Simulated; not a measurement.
# V2P2As, a composed functional: a self-consistent calculation at fixed positions

Program: an electronic-structure code (development build), plane waves with its own PAW datasets. The cell is a crystal's, with a point defect. It was generated, and needn't be a real material.

## Input

Lengths are in Å, energies in eV and positions fractional. Keys for the starting density, mixing and convergence are left out.

```yaml
crystal:
  lattice:
    - [1.761631, 3.078859, 0.007285]
    - [-1.716941, 3.053058, -0.012023]
    - [0.037765, -0.005351, 6.748017]
  atoms:
    - { symbol: V, position: [0.016039, 0.989981, 0.980761] }
    - { symbol: V, position: [0.001868, 0.953805, 0.489213] }
    - { symbol: P, position: [0.354129, 0.336443, 0.271511] }
    - { symbol: P, position: [0.667525, 0.680902, 0.745717] }
    - { symbol: As, position: [0.365835, 0.284269, 0.76782] }
kpoints:
  mp_grid: { grid: [4, 4, 2], shift: [0, 0, 0] }
magnetization:
  spin_polarized: false
scf:
  occupations: { method: fermi_dirac }
hamiltonian:
  pseudopotentials: { kind: paw }
  xc: { preset: r2scan0, exx: 0.145 }
basis:
  ecutwfc: 500
```

## Result

The hybrid ran on the mesh above. Its free energy and density were then corrected to a 6×6×3 mesh, by adding the change that an r2SCAN run showed between the two meshes.

- Free energy: -12207.2889 eV per cell, -2441.4578 eV per atom (its zero depends on the PAW datasets)
- Valence electrons: 51
- k-points at the start of the run: 20
- Spin: not polarised

Electrons near each atom are the smooth valence density's integral over a sphere (radii in Å: V 1.40, P 1.39, As 1.40). The spheres may overlap, only waves up to 11 Å⁻¹ are summed, and the values aren't ionic charges.

| Atom | Electrons |
|---|---|
| V 1 | 12.32 |
| V 2 | 12.22 |
| P 3 | 4.58 |
| P 4 | 6.50 |
| As 5 | 15.71 |

Long-wave Fourier components of the smooth valence density, as its integral over the cell times exp(-iG·r), in electrons:

| h k l | d, Å | Re | Im |
|---|---|---|---|
| 0 0 1 | 6.748 | 0.80 | 14.1 |
| 0 0 2 | 3.374 | 2.67 | 6.42 |
| 1 1 0 | 3.066 | 8.79 | 10.5 |
| 1 0 0 | 3.045 | 7.96 | -8.34 |
| 0 1 0 | 3.006 | 12.5 | -6.76 |
| 1 1 -1 | 2.793 | 4.69 | 3.70 |
| 1 1 1 | 2.789 | -5.16 | -7.27 |
| 1 0 1 | 2.784 | 4.11 | -7.12 |
| 1 0 -1 | 2.766 | -5.35 | 4.37 |
| 0 1 -1 | 2.757 | -6.54 | -1.30 |
| 0 1 1 | 2.736 | 6.99 | -4.00 |
| 1 1 -2 | 2.271 | 19.8 | -6.22 |
| 1 0 2 | 2.270 | 20.5 | 6.23 |
| 1 1 2 | 2.267 | 16.0 | -3.45 |

This state isn't known to be the ground state.
